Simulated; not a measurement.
# VHoSi, PBE: a self-consistent calculation at fixed positions

Program: an electronic-structure code (development build), plane waves with its own PAW datasets. The cell is a known structure type with other elements put in, then strained and with its atoms displaced. It was generated, and needn't be a real material.

## Input

Lengths are in Å, energies in eV and positions fractional. Keys for the starting density, mixing and convergence are left out.

```yaml
crystal:
  lattice:
    - [3.990389, -0.00032, 0.045783]
    - [-1.995472, 3.523707, 0.000746]
    - [0.044752, 0.026679, 3.896777]
  atoms:
    - { symbol: V, position: [0.640377, 0.314139, 0.485537] }
    - { symbol: Ho, position: [0.008471, 0.955236, 0.016453] }
    - { symbol: Si, position: [0.317999, 0.680059, 0.535193] }
kpoints:
  mp_grid: { grid: [5, 5, 5], shift: [0.0, 0.0, 0.5] }
magnetization:
  spin_polarized: false
scf:
  occupations: { method: fermi_dirac }
  lower_state_search: "off"
hamiltonian:
  pseudopotentials: { kind: paw }
  xc: pbe
basis:
  ecutwfc: 420
```

## Result

- Free energy: -14865.1690 eV per cell, -4955.0563 eV per atom (its zero depends on the PAW datasets)
- Energy extrapolated to zero smearing: -14864.8627 eV per cell
- Valence electrons: 38
- k-points at the start of the run: 63
- Spin: not polarised

Electrons near each atom are the smooth valence density's integral over a sphere (radii in Å: V 1.40, Ho 1.40, Si 1.40). The spheres may overlap, only waves up to 11 Å⁻¹ are summed, and the values aren't ionic charges.

| Atom | Electrons |
|---|---|
| V 1 | 12.47 |
| Ho 2 | 19.09 |
| Si 3 | 3.82 |

Long-wave Fourier components of the smooth valence density, as its integral over the cell times exp(-iG·r), in electrons:

| h k l | d, Å | Re | Im |
|---|---|---|---|
| 0 0 1 | 3.896 | 4.03 | -2.07 |
| 0 1 0 | 3.523 | 10.1 | -2.87 |
| 1 -1 0 | 3.472 | 8.73 | -11.9 |
| 1 0 0 | 3.471 | 8.33 | 4.85 |
| 0 1 1 | 2.631 | 14.6 | 8.59 |
| 1 0 1 | 2.627 | 17.8 | -6.66 |
| 1 -1 1 | 2.609 | 14.2 | 1.12 |
| 0 1 -1 | 2.596 | 15.1 | 10.5 |
| 1 -1 -1 | 2.575 | 16.2 | 3.07 |
| 1 0 -1 | 2.558 | 16.3 | -4.81 |
| 1 -2 0 | 2.025 | 13.5 | -5.94 |
| 1 1 0 | 2.024 | 14.7 | 3.75 |
| 2 -1 0 | 1.995 | 14.2 | -2.37 |
| 0 0 2 | 1.948 | 14.5 | -0.89 |

This state isn't known to be the ground state.
